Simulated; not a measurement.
# VO2Li, a composed functional: a self-consistent calculation at fixed positions

Program: an electronic-structure code (development build), plane waves with its own PAW datasets. The cell matches entry 1529719 of the Crystallography Open Database, at 0.982 times its volume per atom.

## Input

Lengths are in Å, energies in eV and positions fractional. Keys for the starting density, mixing and convergence are left out.

```yaml
crystal:
  lattice:
    - [2.820456, 0.0, 0.0]
    - [-1.410228, 2.442593, 0.0]
    - [-1.410228, 0.814198, 4.895236]
  atoms:
    - { symbol: V, position: [0.5, 0.5, 0.5], spin: 2.0 }
    - { symbol: O, position: [0.2418, 0.7582, 0.7254] }
    - { symbol: O, position: [0.7582, 0.2418, 0.2746] }
    - { symbol: Li, position: [0.0, 0.0, 0.0] }
kpoints:
  mp_grid: { grid: [5, 5, 2], shift: [0, 0, 0] }
magnetization:
  spin_polarized: true
scf:
  occupations: { method: gaussian, width: 0.0175 }
hamiltonian:
  pseudopotentials: { kind: paw }
  xc:
    exchange: pbe
    correlation: pbe
    exx: { coeff: 0.267, omega: 0.323 }
basis:
  ecutwfc: 420
```

## Result

The hybrid ran on the mesh above. Its free energy and density were then corrected to a 7×7×4 mesh, by adding the change that a PBE run showed between the two meshes.

- Free energy: -4254.9972 eV per cell, -1063.7493 eV per atom (its zero depends on the PAW datasets)
- Valence electrons: 28
- k-points at the start of the run: 18
- Spin: collinear
- Total spin moment of the cell: about 2.1 μB

Electrons near each atom are the smooth valence density's integral over a sphere (radii in Å: V 1.40, O 0.95, Li 1.40). The spheres may overlap, only waves up to 11 Å⁻¹ are summed, and the values aren't ionic charges. The spin moments are the program's own, from other spheres that don't overlap.

| Atom | Electrons | Spin moment, μB |
|---|---|---|
| V 1 | 13.34 | 1.50 |
| O 2 | 5.86 | 0.04 |
| O 3 | 5.86 | 0.04 |
| Li 4 | 3.41 | 0.00 |

Long-wave Fourier components of the smooth valence density, as its integral over the cell times exp(-iG·r), in electrons:

| h k l | d, Å | Re | Im |
|---|---|---|---|
| 0 0 1 | 4.895 | -9.95 | 0.00 |
| 0 0 2 | 2.448 | 1.42 | 0.00 |
| 1 0 0 | 2.409 | -4.84 | 0.00 |
| 1 -1 -1 | 2.409 | -4.83 | 0.00 |
| 0 1 0 | 2.409 | -4.84 | 0.00 |
| 1 0 -1 | 2.318 | 1.01 | 0.00 |
| 1 -1 0 | 2.318 | 1.01 | 0.00 |
| 0 1 1 | 2.318 | 1.01 | 0.00 |
| 1 0 1 | 2.034 | 13.5 | 0.00 |
| 1 -1 -2 | 2.034 | 13.5 | 0.00 |
| 0 1 -1 | 2.034 | 13.5 | 0.00 |
| 0 1 2 | 1.878 | -2.51 | 0.00 |
| 1 0 -2 | 1.878 | -2.51 | 0.00 |
| 1 -1 1 | 1.878 | -2.50 | 0.00 |

This state isn't known to be the ground state.
